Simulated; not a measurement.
# MoVO4, PBE: a self-consistent calculation at fixed positions

Program: an electronic-structure code (development build), plane waves with its own PAW datasets. The cell is a crystal's, with a point defect. It was generated, and needn't be a real material.

## Input

Lengths are in Å, energies in eV and positions fractional. Keys for the starting density, mixing and convergence are left out.

```yaml
crystal:
  lattice:
    - [4.652002, -0.081541, -0.120909]
    - [-0.081541, 5.124406, -0.092697]
    - [-0.070181, -0.053806, 2.777849]
  atoms:
    - { symbol: Mo, position: [0.002317, 0.00159, 0.002983] }
    - { symbol: V, position: [0.502532, 0.498805, 0.505022] }
    - { symbol: O, position: [0.303261, 0.298446, 0.017052] }
    - { symbol: O, position: [0.200863, 0.797694, 0.502514] }
    - { symbol: O, position: [0.69604, 0.699957, 0.995898] }
    - { symbol: O, position: [0.800587, 0.195014, 0.496034] }
kpoints:
  mp_grid: { grid: [4, 4, 6], shift: [0.0, 0.0, 0.0] }
magnetization:
  spin_polarized: true
  magnetic_field: 5.84
scf:
  occupations: { method: fermi_dirac }
hamiltonian:
  pseudopotentials: { kind: paw }
  xc: pbe
basis:
  ecutwfc: 420
```

## Result

- Free energy: -10140.3903 eV per cell, -1690.0651 eV per atom (its zero depends on the PAW datasets)
- Energy extrapolated to zero smearing: -10140.3288 eV per cell
- Valence electrons: 51
- k-points at the start of the run: 52
- Spin: collinear
- Total spin moment of the cell: about 1.6 μB

Electrons near each atom are the smooth valence density's integral over a sphere (radii in Å: Mo 1.40, V 1.40, O 0.95). The spheres may overlap, only waves up to 11 Å⁻¹ are summed, and the values aren't ionic charges. The spin moments are the program's own, from other spheres that don't overlap.

| Atom | Electrons | Spin moment, μB |
|---|---|---|
| Mo 1 | 13.30 | 0.19 |
| V 2 | 13.02 | 0.96 |
| O 3 | 5.74 | -0.02 |
| O 4 | 5.73 | 0.00 |
| O 5 | 5.74 | -0.02 |
| O 6 | 5.75 | 0.00 |

Long-wave Fourier components of the smooth valence density, as its integral over the cell times exp(-iG·r), in electrons:

| h k l | d, Å | Re | Im |
|---|---|---|---|
| 0 1 0 | 5.119 | 0.33 | -0.12 |
| 1 0 0 | 4.645 | -0.18 | -0.02 |
| 1 -1 0 | 3.502 | 19.5 | -0.07 |
| 1 1 0 | 3.382 | 19.2 | -0.17 |
| 0 0 1 | 2.774 | -0.81 | -0.27 |
| 0 2 0 | 2.560 | 0.88 | -0.38 |
| 0 1 -1 | 2.479 | 8.97 | 0.20 |
| 1 0 -1 | 2.438 | 8.40 | 0.07 |
| 0 1 1 | 2.400 | 7.38 | -0.30 |
| 1 0 1 | 2.329 | 7.30 | -0.40 |
| 2 0 0 | 2.323 | 0.85 | -0.35 |
| 1 -2 0 | 2.276 | -8.97 | 0.54 |
| 1 1 -1 | 2.215 | -13.8 | -0.55 |
| 1 2 0 | 2.209 | 6.78 | -0.02 |

This state isn't known to be the ground state.
